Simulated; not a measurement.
# Sn2LaNi2, r2SCAN: a self-consistent calculation at fixed positions

Program: an electronic-structure code (development build), plane waves with its own PAW datasets. The cell is a known structure type with other elements put in, then strained and with its atoms displaced. It was generated, and needn't be a real material.

## Input

Lengths are in Å, energies in eV and positions fractional. Keys for the starting density, mixing and convergence are left out.

```yaml
crystal:
  lattice:
    - [-0.000491, 4.324803, 0.000195]
    - [4.324404, -0.000491, 0.00026]
    - [2.161659, 2.161933, -4.945494]
  atoms:
    - { symbol: Sn, position: [0.375563, 0.372962, 0.226079] }
    - { symbol: Sn, position: [0.608045, 0.562932, 0.79861] }
    - { symbol: La, position: [0.94068, 0.023642, 0.992126] }
    - { symbol: Ni, position: [0.676623, 0.175133, 0.551464] }
    - { symbol: Ni, position: [0.26756, 0.741483, 0.474842] }
kpoints:
  mp_grid: { grid: [5, 5, 4], shift: [0.0, 0.0, 0.5] }
magnetization:
  spin_polarized: false
scf:
  occupations: { method: cold, width: 0.0567 }
  lower_state_search: "off"
hamiltonian:
  pseudopotentials: { kind: paw }
  xc: r2scan
basis:
  ecutwfc: 500
```

## Result

- Free energy: -30030.3911 eV per cell, -6006.0782 eV per atom (its zero depends on the PAW datasets)
- Energy extrapolated to zero smearing: -30030.3912 eV per cell
- Valence electrons: 75
- k-points at the start of the run: 50
- Spin: not polarised

Electrons near each atom are the smooth valence density's integral over a sphere (radii in Å: Sn 1.40, La 1.40, Ni 1.38). The spheres may overlap, only waves up to 11 Å⁻¹ are summed, and the values aren't ionic charges.

| Atom | Electrons |
|---|---|
| Sn 1 | 13.05 |
| Sn 2 | 13.09 |
| La 3 | 8.34 |
| Ni 4 | 17.73 |
| Ni 5 | 17.71 |

Long-wave Fourier components of the smooth valence density, as the integral over the cell of the density times exp(-iG·r), in electrons:

| h k l | d, Å | Re | Im |
|---|---|---|---|
| 0 0 1 | 4.946 | -18.9 | 2.57 |
| 1 0 0 | 3.963 | -17.9 | -0.09 |
| 1 0 1 | 3.962 | -9.66 | 3.01 |
| 0 1 0 | 3.962 | -4.27 | -2.57 |
| 0 1 1 | 3.962 | -7.72 | -2.25 |
| 1 -1 0 | 3.058 | -7.62 | 1.97 |
| 1 1 1 | 3.058 | -4.73 | -5.29 |
| 1 0 -1 | 2.622 | 22.1 | 5.13 |
| 0 1 -1 | 2.622 | -2.53 | -2.95 |
| 1 0 2 | 2.622 | 13.0 | 0.89 |
| 0 1 2 | 2.622 | 3.24 | -0.50 |
| 1 -1 1 | 2.601 | 32.1 | -3.78 |
| 1 -1 -1 | 2.601 | 28.0 | 1.14 |
| 1 1 0 | 2.601 | 26.4 | 11.0 |

This state isn't known to be the ground state. Spin polarisation was switched off, and a magnetic state may lie much lower.
